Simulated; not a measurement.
# Bi2Mn2P2F2, PBE with spin-orbit coupling: a self-consistent calculation at fixed positions

Program: an electronic-structure code (development build), plane waves with its own PAW datasets. The cell is a known structure type with other elements put in, at an estimated volume. It was generated, and needn't be a real material.

## Input

Lengths are in Å, energies in eV and positions fractional. Keys for the starting density, mixing and convergence are left out.

```yaml
crystal:
  lattice:
    - [4.033169, 0.0, 0.0]
    - [0.0, 4.033169, 0.0]
    - [0.0, 0.0, 9.171754]
  atoms:
    - { symbol: Bi, position: [0.25, 0.25, 0.33343] }
    - { symbol: Bi, position: [0.75, 0.75, 0.66657] }
    - { symbol: Mn, position: [0.25, 0.75, 0.0] }
    - { symbol: Mn, position: [0.75, 0.25, 0.0] }
    - { symbol: P, position: [0.75, 0.75, 0.1444] }
    - { symbol: P, position: [0.25, 0.25, 0.8556] }
    - { symbol: F, position: [0.25, 0.75, 0.5] }
    - { symbol: F, position: [0.75, 0.25, 0.5] }
kpoints:
  mp_grid: { grid: [5, 5, 2], shift: [0.5, 0.5, 0.5] }
magnetization:
  noncollinear: true
  spin_orbit: true
scf:
  occupations: { method: gaussian, width: 0.016 }
hamiltonian:
  pseudopotentials: { kind: paw_fr }
  xc: pbe
basis:
  ecutwfc: 420
```

## Result

- Free energy: -35801.6872 eV per cell, -4475.2109 eV per atom (its zero depends on the PAW datasets)
- Energy extrapolated to zero smearing: -35801.6861 eV per cell
- Valence electrons: 84
- k-points at the start of the run: 6
- Spin: spinor wavefunctions, with every site's spin moment under 0.01 μB

Electrons near each atom are the smooth valence density's integral over a sphere (radii in Å: Bi 1.40, Mn 1.40, P 1.39, F 0.96). The spheres may overlap, only waves up to 11 Å⁻¹ are summed, and the values aren't ionic charges.

| Atom | Electrons |
|---|---|
| Bi 1 | 12.58 |
| Bi 2 | 12.58 |
| Mn 3 | 14.55 |
| Mn 4 | 14.55 |
| P 5 | 4.58 |
| P 6 | 4.58 |
| F 7 | 6.67 |
| F 8 | 6.67 |

Long-wave Fourier components of the smooth valence density, as its integral over the cell times exp(-iG·r), in electrons:

| h k l | d, Å | Re | Im |
|---|---|---|---|
| 0 0 1 | 9.172 | 6.81 | 0.00 |
| 0 0 2 | 4.586 | 25.4 | 0.00 |
| 0 1 1 | 3.692 | -12.4 | 0.00 |
| 0 1 -1 | 3.692 | 12.4 | 0.00 |
| 1 0 1 | 3.692 | -12.4 | 0.00 |
| 1 0 -1 | 3.692 | 12.4 | 0.00 |
| 0 0 3 | 3.057 | 22.7 | 0.00 |
| 0 1 2 | 3.029 | 17.2 | 0.00 |
| 0 1 -2 | 3.029 | -17.2 | 0.00 |
| 1 0 2 | 3.029 | 17.2 | 0.00 |
| 1 0 -2 | 3.029 | -17.2 | 0.00 |
| 1 1 0 | 2.852 | 12.7 | 0.00 |
| 1 -1 0 | 2.852 | -12.7 | 0.00 |
| 1 1 1 | 2.723 | 14.5 | 0.00 |

A later search on this cell and these settings reached a state 141 meV per atom lower, so the state above isn't the ground state.
